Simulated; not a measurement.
# Zr4F4Na4, r2SCAN: a self-consistent calculation at fixed positions

Program: an electronic-structure code (development build), plane waves with its own PAW datasets. The cell is a known structure type with other elements put in, at an estimated volume. It was generated, and needn't be a real material.

## Input

Lengths are in Å, energies in eV and positions fractional. Keys for the starting density, mixing and convergence are left out.

```yaml
crystal:
  lattice:
    - [3.885143, 0.0, 0.0]
    - [-1.942571, 3.364634, 0.0]
    - [0.0, 0.0, 15.986309]
  atoms:
    - { symbol: Zr, position: [0.3333, 0.6667, 0.25] }
    - { symbol: Zr, position: [0.6666, 0.3333, 0.75] }
    - { symbol: F, position: [0.3333, 0.6667, 0.75] }
    - { symbol: F, position: [0.6666, 0.3333, 0.25] }
    - { symbol: Na, position: [0.3333, 0.6667, 0.08523] }
    - { symbol: Na, position: [0.6666, 0.3333, 0.58523] }
    - { symbol: Na, position: [0.3333, 0.6667, 0.41477] }
    - { symbol: Na, position: [0.6667, 0.3334, 0.91477] }
    - { symbol: F, position: [0.0, 0.0, 0.25] }
    - { symbol: F, position: [0.0, 0.0, 0.75] }
    - { symbol: Zr, position: [0.0, 0.0, 0.0] }
    - { symbol: Zr, position: [0.0, 0.0, 0.5] }
kpoints:
  mp_grid: { grid: [5, 5, 2], shift: [0.0, 0.0, 0.5] }
magnetization:
  spin_polarized: false
scf:
  occupations: { method: fermi_dirac }
  lower_state_search: "off"
hamiltonian:
  pseudopotentials: { kind: paw }
  xc: r2scan
basis:
  ecutwfc: 500
```

## Result

- Free energy: -25964.2463 eV per cell, -2163.6872 eV per atom (its zero depends on the PAW datasets)
- Energy extrapolated to zero smearing: -25964.0392 eV per cell
- Valence electrons: 112
- k-points at the start of the run: 25
- Spin: not polarised

Electrons near each atom are the smooth valence density's integral over a sphere (radii in Å: Zr 1.40, F 0.96, Na 1.40). The spheres may overlap, only waves up to 11 Å⁻¹ are summed, and the values aren't ionic charges.

| Atom | Electrons |
|---|---|
| Zr 1 | 9.96 |
| Zr 2 | 9.96 |
| F 3 | 6.80 |
| F 4 | 6.80 |
| Na 5 | 8.75 |
| Na 6 | 8.75 |
| Na 7 | 8.75 |
| Na 8 | 8.75 |
| F 9 | 6.81 |
| F 10 | 6.81 |
| Zr 11 | 10.06 |
| Zr 12 | 10.06 |

Long-wave Fourier components of the smooth valence density, as its integral over the cell times exp(-iG·r), in electrons:

| h k l | d, Å | Re | Im |
|---|---|---|---|
| 0 0 2 | 7.993 | -10.4 | 0.00 |
| 0 0 4 | 3.997 | 39.0 | 0.00 |
| 0 1 0 | 3.365 | -1.63 | 0.00 |
| 1 0 0 | 3.365 | -1.63 | -0.01 |
| 1 -1 0 | 3.365 | -1.64 | -0.01 |
| 0 1 1 | 3.292 | 13.4 | 0.00 |
| 0 1 -1 | 3.292 | -13.4 | 0.00 |
| 1 0 1 | 3.292 | -13.4 | 0.00 |
| 1 0 -1 | 3.292 | 13.4 | 0.00 |
| 1 -1 1 | 3.292 | 13.4 | 0.00 |
| 1 -1 -1 | 3.292 | -13.4 | 0.00 |
| 0 1 2 | 3.101 | 6.15 | 0.00 |
| 0 1 -2 | 3.101 | 6.16 | 0.00 |
| 1 0 2 | 3.101 | 6.16 | 0.01 |

This state isn't known to be the ground state.
